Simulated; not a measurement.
# Au3I4, PBE with spin-orbit coupling: a self-consistent calculation at fixed positions

Program: an electronic-structure code (development build), plane waves with its own PAW datasets. The cell is a crystal's, with a point defect. It was generated, and needn't be a real material.

## Input

Lengths are in Å, energies in eV and positions fractional. Keys for the starting density, mixing and convergence are left out.

```yaml
crystal:
  lattice:
    - [4.372642, -0.059852, 0.059057]
    - [-0.059852, 4.376405, -0.053047]
    - [0.186402, -0.167432, 13.671206]
  atoms:
    - { symbol: Au, position: [0.015026, 0.04881, 0.999624] }
    - { symbol: Au, position: [0.444126, 0.998262, 0.492393] }
    - { symbol: Au, position: [0.450002, 0.482568, 0.012574] }
    - { symbol: I, position: [0.291416, 0.266601, 0.149766] }
    - { symbol: I, position: [0.311046, 0.250631, 0.63609] }
    - { symbol: I, position: [0.733259, 0.801646, 0.355786] }
    - { symbol: I, position: [0.758694, 0.791467, 0.845068] }
kpoints:
  mp_grid: { grid: [4, 4, 2], shift: [0.5, 0.5, 0.5] }
magnetization:
  noncollinear: true
  spin_orbit: true
scf:
  occupations: { method: gaussian, width: 0.021 }
hamiltonian:
  pseudopotentials: { kind: paw_fr }
  xc: pbe
total_charge: 2
basis:
  ecutwfc: 420
```

## Result

- Free energy: -69633.7656 eV per cell, -9947.6808 eV per atom (its zero depends on the PAW datasets)
- Energy extrapolated to zero smearing: -69633.7647 eV per cell
- Valence electrons: 123
- k-points at the start of the run: 16
- Spin: spinor wavefunctions, with every site's spin moment under 0.01 μB

Electrons near each atom are the smooth valence density's integral over a sphere (radii in Å: Au 1.40, I 1.40). The spheres may overlap, only waves up to 11 Å⁻¹ are summed, and the values aren't ionic charges.

| Atom | Electrons |
|---|---|
| Au 1 | 17.74 |
| Au 2 | 17.99 |
| Au 3 | 17.97 |
| I 4 | 15.31 |
| I 5 | 15.06 |
| I 6 | 15.00 |
| I 7 | 14.89 |

Long-wave Fourier components of the smooth valence density, as its integral over the cell times exp(-iG·r), in electrons:

| h k l | d, Å | Re | Im |
|---|---|---|---|
| 0 0 1 | 13.665 | 16.4 | -2.51 |
| 0 0 2 | 6.832 | 35.2 | -1.54 |
| 0 0 3 | 4.555 | 12.5 | -5.10 |
| 0 1 0 | 4.374 | 20.3 | -7.00 |
| 1 0 0 | 4.370 | -22.0 | -9.77 |
| 0 1 -1 | 4.195 | -15.1 | -6.85 |
| 1 0 1 | 4.195 | 14.6 | 1.41 |
| 0 1 1 | 4.138 | -17.7 | -4.71 |
| 1 0 -1 | 4.131 | 18.8 | -3.51 |
| 1 0 2 | 3.727 | -54.5 | -4.74 |
| 0 1 -2 | 3.724 | 55.9 | -18.3 |
| 0 1 2 | 3.645 | -32.4 | 3.97 |
| 1 0 -2 | 3.638 | 33.2 | -19.5 |
| 0 0 4 | 3.416 | 0.02 | -4.82 |

This state isn't known to be the ground state.
